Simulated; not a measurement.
# Hf4V2NdP2Ni2, r2SCAN +U: a self-consistent calculation at fixed positions

Program: an electronic-structure code (development build), plane waves with its own PAW datasets. The cell is a stack of two films. It was generated, and needn't be a real material.

## Input

Lengths are in Å, energies in eV and positions fractional. Keys for the starting density, mixing and convergence are left out.

```yaml
crystal:
  lattice:
    - [3.651455, -0.026952, 0.029821]
    - [0.026952, -3.616925, 0.044389]
    - [0.131761, -0.196128, 15.884726]
  atoms:
    - { symbol: Hf, position: [0.758813, 0.463515, 0.049022] }
    - { symbol: Hf, position: [0.2754, 0.959647, 0.335254] }
    - { symbol: Hf, position: [0.250971, 0.937482, 0.147876] }
    - { symbol: Hf, position: [0.736216, 0.47762, 0.434833] }
    - { symbol: V, position: [0.735259, 0.464963, 0.239078] }
    - { symbol: V, position: [0.241779, 0.966437, 0.514761] }
    - { symbol: Nd, position: [0.710141, 0.461676, 0.640524] }
    - { symbol: P, position: [0.242052, 0.022158, 0.737308] }
    - { symbol: P, position: [0.736249, 0.493225, 0.914669] }
    - { symbol: Ni, position: [0.218523, 0.482175, 0.823817] }
    - { symbol: Ni, position: [0.710938, 0.997639, 0.821381] }
kpoints:
  mp_grid: { grid: [5, 5, 2], shift: [0.5, 0.0, 0.0] }
magnetization:
  spin_polarized: false
scf:
  occupations: { method: fermi_dirac, width: 0.0596 }
hamiltonian:
  pseudopotentials: { kind: paw }
  xc: r2scan
  hubbard:
    projectors: all-electron-ortho-atomic
    sites:
      - { species: Ni, l: d, u_eff: 1.63 }
      - { species: V, l: d, u_eff: 5.24 }
basis:
  ecutwfc: 500
```

## Result

- Free energy: -89305.7020 eV per cell, -8118.7002 eV per atom (its zero depends on the PAW datasets)
- Energy extrapolated to zero smearing: -89305.5741 eV per cell
- Valence electrons: 190
- k-points at the start of the run: 26
- Spin: not polarised

Electrons near each atom are the smooth valence density's integral over a sphere (radii in Å: Hf 1.40, V 1.40, Nd 1.40, P 1.39, Ni 1.38). The spheres may overlap, only waves up to 11 Å⁻¹ are summed, and the values aren't ionic charges.

| Atom | Electrons |
|---|---|
| Hf 1 | 24.29 |
| Hf 2 | 24.07 |
| Hf 3 | 24.06 |
| Hf 4 | 24.09 |
| V 5 | 12.06 |
| V 6 | 12.05 |
| Nd 7 | 11.60 |
| P 8 | 5.00 |
| P 9 | 5.14 |
| Ni 10 | 18.09 |
| Ni 11 | 18.09 |

Eigenvalues of the Hubbard occupation matrices (for one spin):

- V 5 3d: 0.07 0.09 0.12 0.76 0.81
- V 6 3d: 0.08 0.09 0.10 0.76 0.83
- Ni 10 3d: 0.86 0.88 0.88 0.91 0.93
- Ni 11 3d: 0.86 0.88 0.88 0.90 0.93

Long-wave Fourier components of the smooth valence density, as its integral over the cell times exp(-iG·r), in electrons:

| h k l | d, Å | Re | Im |
|---|---|---|---|
| 0 0 1 | 15.880 | 2.19 | -22.2 |
| 0 0 2 | 7.940 | -7.82 | 16.2 |
| 0 0 3 | 5.293 | -27.5 | -35.2 |
| 0 0 4 | 3.970 | -18.4 | -28.5 |
| 1 0 0 | 3.651 | -7.09 | 7.81 |
| 0 1 0 | 3.616 | -9.13 | 1.26 |
| 1 0 1 | 3.571 | -8.57 | 7.79 |
| 1 0 -1 | 3.546 | 17.1 | 4.08 |
| 0 1 1 | 3.544 | 2.13 | -12.9 |
| 0 1 -1 | 3.507 | -15.0 | 10.2 |
| 1 0 2 | 3.337 | 3.38 | 22.7 |
| 0 1 2 | 3.321 | -24.0 | -3.64 |
| 1 0 -2 | 3.297 | 2.83 | 28.7 |
| 0 1 -2 | 3.261 | -27.0 | -4.76 |

This state isn't known to be the ground state.
